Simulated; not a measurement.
# Bi2Li2O8, a composed functional: a self-consistent calculation at fixed positions

Program: an electronic-structure code (development build), plane waves with its own PAW datasets. The cell is a known structure type with other elements put in, at an estimated volume. It was generated, and needn't be a real material.

## Input

Lengths are in Å, energies in eV and positions fractional. Keys for the starting density, mixing and convergence are left out.

```yaml
crystal:
  lattice:
    - [3.839267, 0.0, 0.0]
    - [1.919634, -7.367543, 0.0]
    - [0.0, 0.0, -5.512378]
  atoms:
    - { symbol: Bi, position: [0.3183, 0.3634, 0.75] }
    - { symbol: Bi, position: [0.6817, 0.6366, 0.25] }
    - { symbol: Li, position: [0.0819, 0.8362, 0.75] }
    - { symbol: Li, position: [0.9181, 0.1638, 0.25] }
    - { symbol: O, position: [0.0, 0.0, 0.0] }
    - { symbol: O, position: [0.0, 0.0, 0.5] }
    - { symbol: O, position: [0.6105, 0.779, 0.75] }
    - { symbol: O, position: [0.3895, 0.221, 0.25] }
    - { symbol: O, position: [0.1763, 0.6474, 0.513] }
    - { symbol: O, position: [0.8237, 0.3526, 0.013] }
    - { symbol: O, position: [0.8237, 0.3526, 0.487] }
    - { symbol: O, position: [0.1763, 0.6474, 0.987] }
kpoints:
  mp_grid: { grid: [5, 3, 3], shift: [0.0, 0.5, 0.5] }
magnetization:
  spin_polarized: false
scf:
  occupations: { method: fermi_dirac, width: 0.1496 }
  lower_state_search: "off"
hamiltonian:
  pseudopotentials: { kind: paw }
  xc: { exchange: r2scan, correlation: pbesol }
basis:
  ecutwfc: 500
```

## Result

- Free energy: -29800.4199 eV per cell, -2483.3683 eV per atom (its zero depends on the PAW datasets)
- Energy extrapolated to zero smearing: -29799.8272 eV per cell
- Valence electrons: 84
- k-points at the start of the run: 16
- Spin: not polarised

Electrons near each atom are the smooth valence density's integral over a sphere (radii in Å: Bi 1.40, Li 1.40, O 0.95). The spheres may overlap, only waves up to 11 Å⁻¹ are summed, and the values aren't ionic charges.

| Atom | Electrons |
|---|---|
| Bi 1 | 12.39 |
| Bi 2 | 12.39 |
| Li 3 | 4.80 |
| Li 4 | 4.80 |
| O 5 | 5.30 |
| O 6 | 5.30 |
| O 7 | 5.30 |
| O 8 | 5.30 |
| O 9 | 5.51 |
| O 10 | 5.51 |
| O 11 | 5.51 |
| O 12 | 5.51 |

Long-wave Fourier components of the smooth valence density, as its integral over the cell times exp(-iG·r), in electrons:

| h k l | d, Å | Re | Im |
|---|---|---|---|
| 0 1 0 | 7.367 | -14.4 | 0.00 |
| 0 1 1 | 4.414 | 0.22 | 0.00 |
| 0 1 -1 | 4.414 | -0.22 | 0.00 |
| 1 1 0 | 3.715 | 7.11 | 0.00 |
| 1 0 0 | 3.715 | 7.11 | 0.00 |
| 0 2 0 | 3.684 | -9.47 | 0.00 |
| 1 0 1 | 3.081 | 12.0 | 0.00 |
| 1 0 -1 | 3.081 | -12.0 | 0.00 |
| 1 1 1 | 3.081 | -12.0 | 0.00 |
| 1 1 -1 | 3.081 | 12.0 | 0.00 |
| 0 2 1 | 3.063 | -21.0 | 0.00 |
| 0 2 -1 | 3.063 | 21.0 | 0.00 |
| 1 2 0 | 3.025 | 10.6 | 0.00 |
| 1 -1 0 | 3.025 | 10.6 | 0.00 |

This state isn't known to be the ground state.
